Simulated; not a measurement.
# S4Pd3Cs2, r2SCAN: a self-consistent calculation at fixed positions

Program: an electronic-structure code (development build), plane waves with its own PAW datasets. The cell is a crystal's, with a point defect. It was generated, and needn't be a real material. It carries a charge of +1 e.

## Input

Lengths are in Å, energies in eV and positions fractional. Keys for the starting density, mixing and convergence are left out.

```yaml
crystal:
  lattice:
    - [3.35429, -0.008773, 5.551312]
    - [3.213153, -6.951367, 0.09578]
    - [3.073391, 0.009389, -5.383741]
  atoms:
    - { symbol: S, position: [0.571576, 0.197828, 0.250839] }
    - { symbol: S, position: [0.210321, 0.243523, 0.539193] }
    - { symbol: S, position: [0.430088, 0.76082, 0.803642] }
    - { symbol: Pd, position: [0.753905, 0.76112, 0.382992] }
    - { symbol: Cs, position: [0.155749, 0.687516, 0.13717] }
    - { symbol: Cs, position: [0.826833, 0.320423, 0.810354] }
    - { symbol: S, position: [0.489319, 0.013421, 0.432666] }
    - { symbol: Pd, position: [0.019556, 0.996127, 0.493753] }
    - { symbol: Pd, position: [0.514451, 0.979733, 0.989811] }
kpoints:
  mp_grid: { grid: [4, 3, 4], shift: [0.0, 0.0, 0.0] }
magnetization:
  spin_polarized: false
scf:
  occupations: { method: tetrahedron }
  lower_state_search: "off"
hamiltonian:
  pseudopotentials: { kind: paw }
  xc: r2scan
total_charge: 1
basis:
  ecutwfc: 500
```

## Result

- Free energy: -35961.9461 eV per cell, -3995.7718 eV per atom (its zero depends on the PAW datasets)
- Valence electrons: 95
- k-points at the start of the run: 26
- Spin: not polarised

Electrons near each atom are the smooth valence density's integral over a sphere (radii in Å: S 1.32, Pd 1.40, Cs 1.40). The spheres may overlap, only waves up to 11 Å⁻¹ are summed, and the values aren't ionic charges.

| Atom | Electrons |
|---|---|
| S 1 | 5.54 |
| S 2 | 5.13 |
| S 3 | 5.35 |
| Pd 4 | 17.43 |
| Cs 5 | 6.66 |
| Cs 6 | 6.65 |
| S 7 | 5.42 |
| Pd 8 | 17.25 |
| Pd 9 | 17.64 |

Long-wave Fourier components of the smooth valence density, as the integral over the cell of the density times exp(-iG·r), in electrons:

| h k l | d, Å | Re | Im |
|---|---|---|---|
| 0 1 0 | 6.952 | 35.5 | 13.8 |
| 1 0 -1 | 5.462 | -32.6 | -5.98 |
| 1 1 0 | 5.249 | -15.1 | -1.45 |
| 1 0 0 | 5.244 | -5.19 | 10.5 |
| 0 0 1 | 5.049 | -12.3 | -9.75 |
| 0 1 1 | 5.042 | 4.13 | -5.78 |
| 1 1 -1 | 4.302 | -22.8 | -9.53 |
| 1 -1 -1 | 4.288 | -37.3 | 13.5 |
| 1 2 0 | 3.590 | -7.93 | -10.9 |
| 1 -1 0 | 3.584 | 1.55 | 1.88 |
| 0 1 -1 | 3.524 | -14.6 | 0.19 |
| 0 2 1 | 3.518 | -0.67 | 7.49 |
| 0 2 0 | 3.476 | 1.43 | 3.87 |
| 1 1 1 | 3.211 | 3.13 | 9.09 |

This state isn't known to be the ground state.
